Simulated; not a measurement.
# CaPt5, PBE: a self-consistent calculation at fixed positions

Program: an electronic-structure code (development build), plane waves with its own PAW datasets. The cell is a known structure type with other elements put in, then strained and with its atoms displaced. It was generated, and needn't be a real material.

## Input

Lengths are in Å, energies in eV and positions fractional. Keys for the starting density, mixing and convergence are left out.

```yaml
crystal:
  lattice:
    - [2.643131, 4.598359, -0.021957]
    - [-2.674016, 4.61619, -0.031875]
    - [0.008139, -0.025506, 4.280443]
  atoms:
    - { symbol: Ca, position: [0.002067, 0.968326, 0.000318] }
    - { symbol: Pt, position: [0.487968, 0.501179, 0.450829] }
    - { symbol: Pt, position: [0.504515, 0.020175, 0.494921] }
    - { symbol: Pt, position: [0.964109, 0.549371, 0.516337] }
    - { symbol: Pt, position: [0.290669, 0.370255, 0.948833] }
    - { symbol: Pt, position: [0.672672, 0.663763, 0.944507] }
kpoints:
  mp_grid: { grid: [4, 4, 4], shift: [0.5, 0.0, 0.0] }
magnetization:
  spin_polarized: false
scf:
  occupations: { method: fermi_dirac }
  lower_state_search: "off"
hamiltonian:
  pseudopotentials: { kind: paw }
  xc: pbe
basis:
  ecutwfc: 420
```

## Result

- Free energy: -64432.8203 eV per cell, -10738.8034 eV per atom (its zero depends on the PAW datasets)
- Energy extrapolated to zero smearing: -64432.7387 eV per cell
- Valence electrons: 100
- k-points at the start of the run: 32
- Spin: not polarised

Electrons near each atom are the smooth valence density's integral over a sphere (radii in Å: Ca 1.40, Pt 1.40). The spheres may overlap, only waves up to 11 Å⁻¹ are summed, and the values aren't ionic charges.

| Atom | Electrons |
|---|---|
| Ca 1 | 8.52 |
| Pt 2 | 17.23 |
| Pt 3 | 17.27 |
| Pt 4 | 17.56 |
| Pt 5 | 17.31 |
| Pt 6 | 17.37 |

Long-wave Fourier components of the smooth valence density, as its integral over the cell times exp(-iG·r), in electrons:

| h k l | d, Å | Re | Im |
|---|---|---|---|
| 0 1 0 | 4.619 | -23.7 | 6.03 |
| 1 1 0 | 4.607 | -21.8 | 5.69 |
| 1 0 0 | 4.592 | -17.5 | 1.22 |
| 0 0 1 | 4.280 | -7.38 | 5.87 |
| 1 1 -1 | 3.154 | 5.64 | 5.84 |
| 0 1 -1 | 3.154 | 4.18 | 2.90 |
| 1 0 -1 | 3.135 | 9.66 | -5.27 |
| 1 0 1 | 3.127 | 8.71 | -0.91 |
| 0 1 1 | 3.125 | 1.98 | -2.10 |
| 1 1 1 | 3.118 | 6.53 | -10.4 |
| 1 2 0 | 2.667 | 13.5 | -1.58 |
| 1 -1 0 | 2.659 | 14.4 | -2.06 |
| 2 1 0 | 2.652 | 13.9 | -1.31 |
| 0 2 0 | 2.309 | 21.9 | -4.18 |

This state isn't known to be the ground state.
